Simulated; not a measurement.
# Fe6O8, PBE: a self-consistent calculation at fixed positions

Program: an electronic-structure code (development build), plane waves with its own PAW datasets. The cell is strained, with displaced atoms. It was generated, and needn't be a real material.

## Input

Lengths are in Å, energies in eV and positions fractional. Keys for the starting density, mixing and convergence are left out.

```yaml
crystal:
  lattice:
    - [-0.021553, 4.095295, 4.067995]
    - [4.181943, -0.036502, 4.082944]
    - [4.143083, 4.071384, 0.002358]
  atoms:
    - { symbol: Fe, position: [0.163612, 0.159269, 0.104127] }
    - { symbol: Fe, position: [0.871705, 0.882506, 0.901238] }
    - { symbol: Fe, position: [0.500566, 0.487252, 0.466735] }
    - { symbol: Fe, position: [0.003291, 0.517062, 0.474432] }
    - { symbol: Fe, position: [0.420201, 0.541941, 0.057276] }
    - { symbol: Fe, position: [0.51467, 0.993348, 0.475947] }
    - { symbol: O, position: [0.208353, 0.31497, 0.307858] }
    - { symbol: O, position: [0.203819, 0.739965, 0.787676] }
    - { symbol: O, position: [0.306409, 0.173006, 0.781171] }
    - { symbol: O, position: [0.740764, 0.29374, 0.768922] }
    - { symbol: O, position: [0.678535, 0.262429, 0.284498] }
    - { symbol: O, position: [0.756289, 0.770783, 0.702199] }
    - { symbol: O, position: [0.288285, 0.73892, 0.262998] }
    - { symbol: O, position: [0.73605, 0.68975, 0.315581] }
kpoints:
  mp_grid: { grid: [4, 4, 4], shift: [0.0, 0.5, 0.0] }
magnetization:
  spin_polarized: false
scf:
  occupations: { method: fermi_dirac, width: 0.0158 }
  lower_state_search: "off"
hamiltonian:
  pseudopotentials: { kind: paw }
  xc: pbe
basis:
  ecutwfc: 420
```

## Result

- Free energy: -31409.7840 eV per cell, -2243.5560 eV per atom (its zero depends on the PAW datasets)
- Energy extrapolated to zero smearing: -31409.7757 eV per cell
- Valence electrons: 144
- k-points at the start of the run: 32
- Spin: not polarised

Electrons near each atom are the smooth valence density's integral over a sphere (radii in Å: Fe 1.40, O 0.95). The spheres may overlap, only waves up to 11 Å⁻¹ are summed, and the values aren't ionic charges.

| Atom | Electrons |
|---|---|
| Fe 1 | 16.60 |
| Fe 2 | 16.80 |
| Fe 3 | 17.33 |
| Fe 4 | 17.75 |
| Fe 5 | 16.96 |
| Fe 6 | 16.48 |
| O 7 | 6.02 |
| O 8 | 5.77 |
| O 9 | 5.76 |
| O 10 | 5.57 |
| O 11 | 5.78 |
| O 12 | 5.61 |
| O 13 | 5.84 |
| O 14 | 5.78 |

Long-wave Fourier components of the smooth valence density, as the integral over the cell of the density times exp(-iG·r), in electrons:

| h k l | d, Å | Re | Im |
|---|---|---|---|
| 0 1 0 | 4.787 | -12.8 | 2.99 |
| 1 0 0 | 4.764 | -12.2 | -6.96 |
| 1 1 1 | 4.731 | 11.1 | 0.77 |
| 0 0 1 | 4.728 | -9.81 | -11.7 |
| 0 1 1 | 4.173 | 5.02 | 13.6 |
| 1 0 1 | 4.101 | -0.38 | -2.02 |
| 1 1 0 | 4.074 | -5.82 | 8.03 |
| 1 -1 0 | 2.947 | 18.0 | 3.09 |
| 1 2 1 | 2.921 | -22.1 | 7.55 |
| 1 0 -1 | 2.909 | 25.8 | -18.8 |
| 1 1 2 | 2.904 | -25.1 | 1.18 |
| 0 1 -1 | 2.895 | 22.8 | -12.7 |
| 2 1 1 | 2.886 | -20.0 | 14.8 |
| 0 2 1 | 2.521 | -34.0 | -10.5 |

This state isn't known to be the ground state. Spin polarisation was switched off, and a magnetic state may lie much lower.
